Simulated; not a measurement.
# Ti4O6, r2SCANh: a self-consistent calculation at fixed positions

Program: an electronic-structure code (development build), plane waves with its own PAW datasets. The cell is strained, with displaced atoms. It was generated, and needn't be a real material.

## Input

Lengths are in Å, energies in eV and positions fractional. Keys for the starting density, mixing and convergence are left out.

```yaml
crystal:
  lattice:
    - [5.61713182, -0.00976781, 0.03723778]
    - [3.06509968, 4.62544942, 0.03293638]
    - [3.09954016, 1.64403944, 4.34447522]
  atoms:
    - { symbol: Ti, position: [0.09503348, 0.10542269, 0.09471108] }
    - { symbol: Ti, position: [0.42809397, 0.39640825, 0.39120263] }
    - { symbol: Ti, position: [0.88637591, 0.89358886, 0.95619144] }
    - { symbol: Ti, position: [0.61426517, 0.58153809, 0.60797872] }
    - { symbol: O, position: [0.71092348, 0.80370614, 0.23701007] }
    - { symbol: O, position: [0.24057184, 0.70868096, 0.82810465] }
    - { symbol: O, position: [0.79413035, 0.25713461, 0.70660158] }
    - { symbol: O, position: [0.28810329, 0.22803488, 0.7482803] }
    - { symbol: O, position: [0.73478041, 0.32496029, 0.17672224] }
    - { symbol: O, position: [0.18575718, 0.73850521, 0.3109807] }
kpoints:
  mp_grid: { grid: [3, 3, 3], shift: [0, 0, 0] }
magnetization:
  spin_polarized: false
scf:
  occupations: { method: fermi_dirac, width: 0.0418 }
hamiltonian:
  pseudopotentials: { kind: paw }
  xc: r2scanh
basis:
  ecutwfc: 500
```

## Result

The hybrid ran on the mesh above. Its free energy and density were then corrected to a 4×4×4 mesh, by adding the change that an r2SCAN run showed between the two meshes.

- Free energy: -13410.0188 eV per cell, -1341.0019 eV per atom (its zero depends on the PAW datasets)
- Valence electrons: 84
- k-points at the start of the run: 14
- Spin: not polarised

Electrons near each atom are the smooth valence density's integral over a sphere (radii in Å: Ti 1.40, O 0.95). The spheres may overlap, only waves up to 11 Å⁻¹ are summed, and the values aren't ionic charges.

| Atom | Electrons |
|---|---|
| Ti 1 | 14.52 |
| Ti 2 | 15.69 |
| Ti 3 | 16.27 |
| Ti 4 | 14.70 |
| O 5 | 7.03 |
| O 6 | 6.13 |
| O 7 | 6.40 |
| O 8 | 6.33 |
| O 9 | 6.52 |
| O 10 | 6.16 |

Long-wave Fourier components of the smooth valence density, as its integral over the cell times exp(-iG·r), in electrons:

| h k l | d, Å | Re | Im |
|---|---|---|---|
| 1 1 1 | 4.684 | 3.39 | 0.04 |
| 1 0 0 | 4.364 | 0.22 | 2.85 |
| 0 1 0 | 4.322 | -2.80 | -0.85 |
| 0 0 1 | 4.319 | 4.00 | -2.41 |
| 1 0 1 | 3.852 | 21.8 | -0.44 |
| 0 1 1 | 3.816 | 22.8 | -0.54 |
| 1 1 0 | 3.803 | 20.1 | 1.31 |
| 2 1 1 | 2.801 | -28.1 | 2.52 |
| 1 1 2 | 2.782 | -25.7 | 3.45 |
| 1 2 1 | 2.764 | -28.6 | 3.81 |
| 1 -1 0 | 2.645 | 18.2 | -3.01 |
| 1 0 -1 | 2.628 | 16.7 | 1.43 |
| 0 1 -1 | 2.621 | 15.9 | 3.06 |
| 2 1 2 | 2.408 | 1.90 | 0.10 |

This state isn't known to be the ground state.
